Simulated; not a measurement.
# ZrCs2Cl6, a composed functional: a self-consistent calculation at fixed positions

Program: an electronic-structure code (development build), plane waves with its own PAW datasets. The cell is a known structure type with other elements put in, then strained and with its atoms displaced. It was generated, and needn't be a real material.

## Input

Lengths are in Å, energies in eV and positions fractional. Keys for the starting density, mixing and convergence are left out.

```yaml
crystal:
  lattice:
    - [0.003271, 5.091879, 5.130304]
    - [5.064789, 0.012226, 5.121349]
    - [5.084824, 5.102959, -0.007809]
  atoms:
    - { symbol: Zr, position: [0.00594, 0.998831, 0.00014] }
    - { symbol: Cs, position: [0.252435, 0.252476, 0.244428] }
    - { symbol: Cs, position: [0.755089, 0.750946, 0.744708] }
    - { symbol: Cl, position: [0.755554, 0.241361, 0.242788] }
    - { symbol: Cl, position: [0.232828, 0.768856, 0.227921] }
    - { symbol: Cl, position: [0.251354, 0.753156, 0.754561] }
    - { symbol: Cl, position: [0.753286, 0.248279, 0.760025] }
    - { symbol: Cl, position: [0.235455, 0.241938, 0.757993] }
    - { symbol: Cl, position: [0.761111, 0.765597, 0.235554] }
kpoints:
  mp_grid: { grid: [3, 3, 3], shift: [0.0, 0.0, 0.5] }
magnetization:
  spin_polarized: false
scf:
  occupations: { method: gaussian, width: 0.0226 }
  lower_state_search: "off"
hamiltonian:
  pseudopotentials: { kind: paw }
  xc: { exchange: r2scan, correlation: pbe }
basis:
  ecutwfc: 500
```

## Result

- Free energy: -22088.2309 eV per cell, -2454.2479 eV per atom (its zero depends on the PAW datasets)
- Energy extrapolated to zero smearing: -22088.2309 eV per cell
- Valence electrons: 72
- k-points at the start of the run: 14
- Spin: not polarised

Electrons near each atom are the smooth valence density's integral over a sphere (radii in Å: Zr 1.40, Cs 1.40, Cl 1.28). The spheres may overlap, only waves up to 11 Å⁻¹ are summed, and the values aren't ionic charges.

| Atom | Electrons |
|---|---|
| Zr 1 | 10.02 |
| Cs 2 | 6.70 |
| Cs 3 | 6.70 |
| Cl 4 | 6.30 |
| Cl 5 | 6.35 |
| Cl 6 | 6.29 |
| Cl 7 | 6.29 |
| Cl 8 | 6.31 |
| Cl 9 | 6.30 |

Long-wave Fourier components of the smooth valence density, as the integral over the cell of the density times exp(-iG·r), in electrons:

| h k l | d, Å | Re | Im |
|---|---|---|---|
| 0 0 1 | 5.902 | 11.9 | 0.11 |
| 1 1 1 | 5.890 | 12.3 | -0.17 |
| 1 0 0 | 5.884 | 11.4 | -0.24 |
| 0 1 0 | 5.871 | 11.4 | -0.03 |
| 1 1 0 | 5.130 | 8.40 | 0.12 |
| 1 0 1 | 5.091 | 8.45 | -1.17 |
| 0 1 1 | 5.073 | 8.24 | -0.72 |
| 2 1 1 | 3.614 | 6.54 | -1.62 |
| 0 1 -1 | 3.613 | 6.55 | 0.96 |
| 1 0 -1 | 3.613 | 6.36 | -0.33 |
| 1 1 2 | 3.602 | 6.50 | -0.39 |
| 1 2 1 | 3.601 | 6.40 | -0.53 |
| 1 -1 0 | 3.585 | 6.32 | -0.63 |
| 1 1 -1 | 3.092 | 5.13 | -0.15 |

This state isn't known to be the ground state.
